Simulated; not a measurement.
# Sr3As3Na3, HSE06: a self-consistent calculation at fixed positions

Program: an electronic-structure code (development build), plane waves with its own PAW datasets. The cell is strained, with displaced atoms. It was generated, and needn't be a real material.

## Input

Lengths are in Å, energies in eV and positions fractional. Keys for the starting density, mixing and convergence are left out.

```yaml
crystal:
  lattice:
    - [3.970601, 7.062189, 0.412487]
    - [-4.012756, 7.086527, 0.296679]
    - [0.067822, 0.239784, 4.662248]
  atoms:
    - { symbol: Sr, position: [0.61323, 0.385022, 0.500545] }
    - { symbol: Sr, position: [0.402858, 0.02234, 0.502723] }
    - { symbol: Sr, position: [0.013078, 0.56311, 0.498155] }
    - { symbol: As, position: [0.998134, 0.000595, 0.476874] }
    - { symbol: As, position: [0.354798, 0.313564, 0.969123] }
    - { symbol: As, position: [0.672062, 0.676751, 0.991954] }
    - { symbol: Na, position: [0.254982, 0.747285, 0.005045] }
    - { symbol: Na, position: [0.763154, 0.998661, 0.986721] }
    - { symbol: Na, position: [0.011285, 0.224497, 0.010402] }
kpoints:
  mp_grid: { grid: [2, 2, 2], shift: [0, 0, 0] }
magnetization:
  spin_polarized: false
scf:
  occupations: { method: gaussian, width: 0.0467 }
hamiltonian:
  pseudopotentials: { kind: paw }
  xc: hse06
basis:
  ecutwfc: 420
```

## Result

The hybrid ran on the mesh above. Its free energy and density were then corrected to a 3×3×4 mesh, by adding the change that a PBE run showed between the two meshes.

- Free energy: -29679.8904 eV per cell, -3297.7656 eV per atom (its zero depends on the PAW datasets)
- Valence electrons: 102
- k-points at the start of the run: 8
- Spin: not polarised

Electrons near each atom are the smooth valence density's integral over a sphere (radii in Å: Sr 1.40, As 1.40, Na 1.40). The spheres may overlap, only waves up to 11 Å⁻¹ are summed, and the values aren't ionic charges.

| Atom | Electrons |
|---|---|
| Sr 1 | 8.00 |
| Sr 2 | 7.98 |
| Sr 3 | 7.96 |
| As 4 | 14.02 |
| As 5 | 14.04 |
| As 6 | 13.96 |
| Na 7 | 8.29 |
| Na 8 | 8.34 |
| Na 9 | 8.35 |

Long-wave Fourier components of the smooth valence density, as the integral over the cell of the density times exp(-iG·r), in electrons:

| h k l | d, Å | Re | Im |
|---|---|---|---|
| 1 1 0 | 7.047 | 2.18 | 0.94 |
| 0 1 0 | 6.969 | 6.18 | -3.63 |
| 1 0 0 | 6.920 | 2.73 | 0.87 |
| 0 0 1 | 4.643 | 15.3 | 1.23 |
| 1 1 1 | 4.071 | -14.0 | -3.27 |
| 1 2 0 | 4.063 | 22.9 | 1.56 |
| 2 1 0 | 4.034 | 21.5 | -4.03 |
| 1 0 1 | 3.998 | -13.0 | -3.49 |
| 1 -1 0 | 3.990 | 21.1 | 0.25 |
| 0 1 1 | 3.908 | -7.74 | 0.38 |
| 0 1 -1 | 3.821 | -10.3 | 4.68 |
| 1 0 -1 | 3.728 | -13.3 | 4.41 |
| 1 1 -1 | 3.708 | -8.30 | 3.56 |
| 2 2 0 | 3.523 | 6.74 | 0.80 |

This state isn't known to be the ground state.
